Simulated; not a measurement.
# Ni2Si2Np, PBE +U: a self-consistent calculation at fixed positions

Program: an electronic-structure code (development build), plane waves with its own PAW datasets. The cell matches entry 1538026 of the Crystallography Open Database, at 1.014 times its volume per atom.

## Input

Lengths are in Å, energies in eV and positions fractional. Keys for the starting density, mixing and convergence are left out.

```yaml
crystal:
  lattice:
    - [-1.97684487, 1.97684487, 4.75547993]
    - [1.97684487, -1.97684487, 4.75547993]
    - [1.97684487, 1.97684487, -4.75547993]
  atoms:
    - { symbol: Ni, position: [0.75, 0.25, 0.5], spin: 2.0 }
    - { symbol: Ni, position: [0.25, 0.75, 0.5], spin: 2.0 }
    - { symbol: Si, position: [0.375, 0.375, 0.0] }
    - { symbol: Si, position: [0.625, 0.625, 0.0] }
    - { symbol: Np, position: [0.0, 0.0, 0.0], spin: 3.0 }
kpoints:
  mp_grid: { grid: [5, 5, 6], shift: [0.5, 0.5, 0.0] }
magnetization:
  spin_polarized: true
scf:
  occupations: { method: cold, width: 0.2501 }
hamiltonian:
  pseudopotentials: { kind: paw }
  xc: pbe
  hubbard:
    projectors: all-electron-ortho-atomic
    sites:
      - { species: Ni, l: d, u_eff: 5.52 }
      - { species: Np, l: f, u_eff: 2.48 }
basis:
  ecutwfc: 420
```

## Result

- Free energy: -27512.3685 eV per cell, -5502.4737 eV per atom (its zero depends on the PAW datasets)
- Energy extrapolated to zero smearing: -27512.3789 eV per cell
- Valence electrons: 59
- k-points at the start of the run: 76 (the crystal's symmetry wasn't imposed)
- Spin: collinear
- Total spin moment of the cell: about 3.9 μB

Electrons near each atom are the smooth valence density's integral over a sphere (radii in Å: Ni 1.38, Si 1.40, Np 1.40). The spheres may overlap, only waves up to 11 Å⁻¹ are summed, and the values aren't ionic charges. The spin moments are the program's own, from other spheres that don't overlap.

| Atom | Electrons | Spin moment, μB |
|---|---|---|
| Ni 1 | 18.14 | 0.01 |
| Ni 2 | 18.14 | 0.01 |
| Si 3 | 3.79 | -0.01 |
| Si 4 | 3.79 | -0.01 |
| Np 5 | 12.10 | 3.59 |

Long-wave Fourier components of the smooth valence density, as the integral over the cell of the density times exp(-iG·r), in electrons:

| h k l | d, Å | Re | Im |
|---|---|---|---|
| 1 1 -1 | 4.755 | -21.6 | 0.00 |
| 0 1 -1 | 3.651 | 5.89 | 0.00 |
| 0 1 0 | 3.651 | 5.88 | 0.00 |
| 1 0 0 | 3.651 | 5.88 | 0.00 |
| 1 0 -1 | 3.651 | 5.89 | 0.00 |
| 0 0 1 | 2.796 | -18.9 | 0.00 |
| 1 -1 0 | 2.796 | -18.9 | 0.00 |
| 1 2 -2 | 2.473 | 5.44 | 0.00 |
| 1 2 -1 | 2.473 | 5.45 | 0.00 |
| 2 1 -2 | 2.473 | 5.45 | 0.00 |
| 2 1 -1 | 2.473 | 5.45 | 0.00 |
| 0 2 -1 | 2.410 | 28.7 | 0.00 |
| 1 1 0 | 2.410 | 28.7 | 0.00 |
| 1 1 -2 | 2.410 | 28.7 | 0.00 |

This state isn't known to be the ground state. An open f shell has many self-consistent states, and a run often ends in a higher one.
